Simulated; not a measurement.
# Tm2Ru4, a composed functional: a self-consistent calculation at fixed positions

Program: an electronic-structure code (development build), plane waves with its own PAW datasets. The cell is a known structure type with other elements put in, at an estimated volume. It was generated, and needn't be a real material.

## Input

Lengths are in Å, energies in eV and positions fractional. Keys for the starting density, mixing and convergence are left out.

```yaml
crystal:
  lattice:
    - [0.0, 3.654765, 3.654765]
    - [3.654765, 0.0, 3.654765]
    - [3.654765, 3.654765, 0.0]
  atoms:
    - { symbol: Tm, position: [0.0, 0.0, 0.0] }
    - { symbol: Tm, position: [0.25, 0.25, 0.25] }
    - { symbol: Ru, position: [0.625, 0.625, 0.625] }
    - { symbol: Ru, position: [0.125, 0.625, 0.625] }
    - { symbol: Ru, position: [0.625, 0.625, 0.125] }
    - { symbol: Ru, position: [0.625, 0.125, 0.625] }
kpoints:
  mp_grid: { grid: [4, 4, 4], shift: [0.0, 0.0, 0.0] }
magnetization:
  spin_polarized: false
scf:
  occupations: { method: tetrahedron }
hamiltonian:
  pseudopotentials: { kind: paw }
  xc: { exchange: r2scan, correlation: pbesol }
basis:
  ecutwfc: 500
```

## Result

- Free energy: -49460.2018 eV per cell, -8243.3670 eV per atom (its zero depends on the PAW datasets)
- Valence electrons: 110
- k-points at the start of the run: 36 (the crystal's symmetry wasn't imposed)
- Spin: not polarised

Electrons near each atom are the smooth valence density's integral over a sphere (radii in Å: Tm 1.40, Ru 1.40). The spheres may overlap, only waves up to 11 Å⁻¹ are summed, and the values aren't ionic charges.

| Atom | Electrons |
|---|---|
| Tm 1 | 21.11 |
| Tm 2 | 21.11 |
| Ru 3 | 15.50 |
| Ru 4 | 15.50 |
| Ru 5 | 15.50 |
| Ru 6 | 15.50 |

Long-wave Fourier components of the smooth valence density, as the integral over the cell of the density times exp(-iG·r), in electrons:

| h k l | d, Å | Re | Im |
|---|---|---|---|
| 0 1 0 | 4.220 | 1.21 | -1.21 |
| 1 0 0 | 4.220 | 1.21 | -1.21 |
| 1 1 1 | 4.220 | 1.21 | 1.21 |
| 0 0 1 | 4.220 | 1.21 | -1.21 |
| 1 2 1 | 2.584 | 28.5 | 0.00 |
| 2 1 1 | 2.584 | 28.5 | 0.00 |
| 0 1 -1 | 2.584 | 28.5 | 0.00 |
| 1 0 -1 | 2.584 | 28.5 | 0.00 |
| 1 1 2 | 2.584 | 28.5 | 0.00 |
| 1 -1 0 | 2.584 | 28.5 | 0.00 |
| 0 2 1 | 2.204 | 22.2 | 22.2 |
| 1 2 2 | 2.204 | 22.2 | -22.2 |
| 2 0 1 | 2.204 | 22.2 | 22.2 |
| 2 1 2 | 2.204 | 22.2 | -22.2 |

This state isn't known to be the ground state. Spin polarisation was switched off, and a magnetic state may lie much lower.
